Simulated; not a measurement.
# As3Ti2Cu, PBE0: a self-consistent calculation at fixed positions

Program: an electronic-structure code (development build), plane waves with its own PAW datasets. The cell is a known structure type with other elements put in, then strained and with its atoms displaced. It was generated, and needn't be a real material.

## Input

Lengths are in Å, energies in eV and positions fractional. Keys for the starting density, mixing and convergence are left out.

```yaml
crystal:
  lattice:
    - [3.765913, 0.01479, -0.039123]
    - [0.01479, 3.629182, -0.084996]
    - [-0.086191, -0.187255, 8.275252]
  atoms:
    - { symbol: As, position: [0.97079, 0.50054, 0.364041] }
    - { symbol: As, position: [0.517105, 0.006893, 0.619082] }
    - { symbol: Ti, position: [0.078556, 0.503028, 0.743156] }
    - { symbol: Ti, position: [0.555165, 0.996207, 0.296496] }
    - { symbol: As, position: [0.552307, 0.513768, 0.021437] }
    - { symbol: Cu, position: [0.972679, 0.987548, 0.003374] }
kpoints:
  mp_grid: { grid: [3, 3, 1], shift: [0, 0, 0] }
magnetization:
  spin_polarized: false
scf:
  occupations: { method: fermi_dirac }
hamiltonian:
  pseudopotentials: { kind: paw }
  xc: pbe0
basis:
  ecutwfc: 420
```

## Result

The hybrid ran on the mesh above. Its free energy and density were then corrected to a 5×5×2 mesh, by adding the change that a PBE run showed between the two meshes.

- Free energy: -26196.4048 eV per cell, -4366.0675 eV per atom (its zero depends on the PAW datasets)
- Valence electrons: 88
- k-points at the start of the run: 5
- Spin: not polarised

Electrons near each atom are the smooth valence density's integral over a sphere (radii in Å: As 1.40, Ti 1.40, Cu 1.40). The spheres may overlap, only waves up to 11 Å⁻¹ are summed, and the values aren't ionic charges.

| Atom | Electrons |
|---|---|
| As 1 | 14.13 |
| As 2 | 14.06 |
| Ti 3 | 10.53 |
| Ti 4 | 10.79 |
| As 5 | 14.10 |
| Cu 6 | 18.56 |

Long-wave Fourier components of the smooth valence density, as its integral over the cell times exp(-iG·r), in electrons:

| h k l | d, Å | Re | Im |
|---|---|---|---|
| 0 0 1 | 8.267 | 8.94 | -2.85 |
| 0 0 2 | 4.134 | 10.8 | 0.20 |
| 1 0 0 | 3.765 | 4.08 | 8.71 |
| 0 1 0 | 3.626 | 4.44 | 2.13 |
| 1 0 -1 | 3.453 | 0.05 | 3.75 |
| 1 0 1 | 3.400 | 15.3 | 2.96 |
| 0 1 -1 | 3.378 | 1.30 | 1.08 |
| 0 1 1 | 3.266 | 2.43 | 3.75 |
| 1 0 -2 | 2.812 | 4.02 | -10.2 |
| 0 1 -2 | 2.790 | 8.30 | 14.3 |
| 0 0 3 | 2.756 | 42.6 | -4.78 |
| 1 0 2 | 2.756 | 1.18 | 22.8 |
| 0 1 2 | 2.666 | 7.66 | -10.8 |
| 1 1 0 | 2.622 | -7.93 | 4.68 |

This state isn't known to be the ground state.
